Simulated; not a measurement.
# I4Ba4H4, r2SCAN: a self-consistent calculation at fixed positions

Program: an electronic-structure code (development build), plane waves with its own PAW datasets. The cell is a slab in vacuum. It was generated, and needn't be a real material.

## Input

Lengths are in Å, energies in eV and positions fractional. Keys for the starting density, mixing and convergence are left out.

```yaml
crystal:
  lattice:
    - [7.833735, 0.0, 0.0]
    - [0.004939, -4.772003, 0.0]
    - [0.0, 0.0, 21.00907]
  atoms:
    - { symbol: I, position: [0.670088, 0.241824, 0.05569] }
    - { symbol: I, position: [0.652363, 0.198613, 0.279219] }
    - { symbol: I, position: [0.312516, 0.736733, 0.182844] }
    - { symbol: I, position: [0.341656, 0.738888, 0.383995] }
    - { symbol: Ba, position: [0.116008, 0.256797, 0.060319] }
    - { symbol: Ba, position: [0.16494, 0.169656, 0.276003] }
    - { symbol: Ba, position: [0.824999, 0.777673, 0.158216] }
    - { symbol: Ba, position: [0.865633, 0.816134, 0.402705] }
    - { symbol: H, position: [0.017422, 0.293178, 0.160586] }
    - { symbol: H, position: [0.971666, 0.266392, 0.407416] }
    - { symbol: H, position: [0.068478, 0.780569, 0.052202] }
    - { symbol: H, position: [0.03153, 0.757028, 0.278564] }
kpoints:
  mp_grid: { grid: [3, 4, 1], shift: [0.5, 0.5, 0.0] }
magnetization:
  spin_polarized: false
scf:
  occupations: { method: fermi_dirac }
  lower_state_search: "off"
hamiltonian:
  pseudopotentials: { kind: paw }
  xc: r2scan
basis:
  ecutwfc: 500
```

## Result

- Free energy: -54047.2375 eV per cell, -4503.9365 eV per atom (its zero depends on the PAW datasets)
- Energy extrapolated to zero smearing: -54047.2375 eV per cell
- Valence electrons: 112
- k-points at the start of the run: 6
- Spin: not polarised

Electrons near each atom are the smooth valence density's integral over a sphere (radii in Å: I 1.40, Ba 1.40, H 0.66). The spheres may overlap, only waves up to 11 Å⁻¹ are summed, and the values aren't ionic charges.

| Atom | Electrons |
|---|---|
| I 1 | 15.15 |
| I 2 | 15.13 |
| I 3 | 15.18 |
| I 4 | 15.13 |
| Ba 5 | 7.38 |
| Ba 6 | 7.40 |
| Ba 7 | 7.31 |
| Ba 8 | 7.31 |
| H 9 | 0.67 |
| H 10 | 0.65 |
| H 11 | 0.67 |
| H 12 | 0.66 |

Long-wave Fourier components of the smooth valence density, as the integral over the cell of the density times exp(-iG·r), in electrons:

| h k l | d, Å | Re | Im |
|---|---|---|---|
| 0 0 1 | 21.009 | 12.3 | -78.5 |
| 0 0 2 | 10.505 | -14.5 | -3.83 |
| 1 0 0 | 7.834 | -7.75 | -0.89 |
| 1 0 1 | 7.340 | -2.96 | 16.5 |
| 1 0 -1 | 7.340 | 5.86 | 2.00 |
| 0 0 3 | 7.003 | 11.6 | -18.4 |
| 1 0 2 | 6.280 | 11.1 | 4.36 |
| 1 0 -2 | 6.280 | 0.59 | 11.5 |
| 0 0 4 | 5.252 | -6.83 | -7.88 |
| 1 0 3 | 5.221 | -3.21 | 5.25 |
| 1 0 -3 | 5.221 | -6.46 | 12.6 |
| 0 1 0 | 4.772 | 8.97 | 0.78 |
| 0 1 1 | 4.654 | 2.80 | -27.1 |
| 0 1 -1 | 4.654 | -6.41 | -11.9 |

This state isn't known to be the ground state.
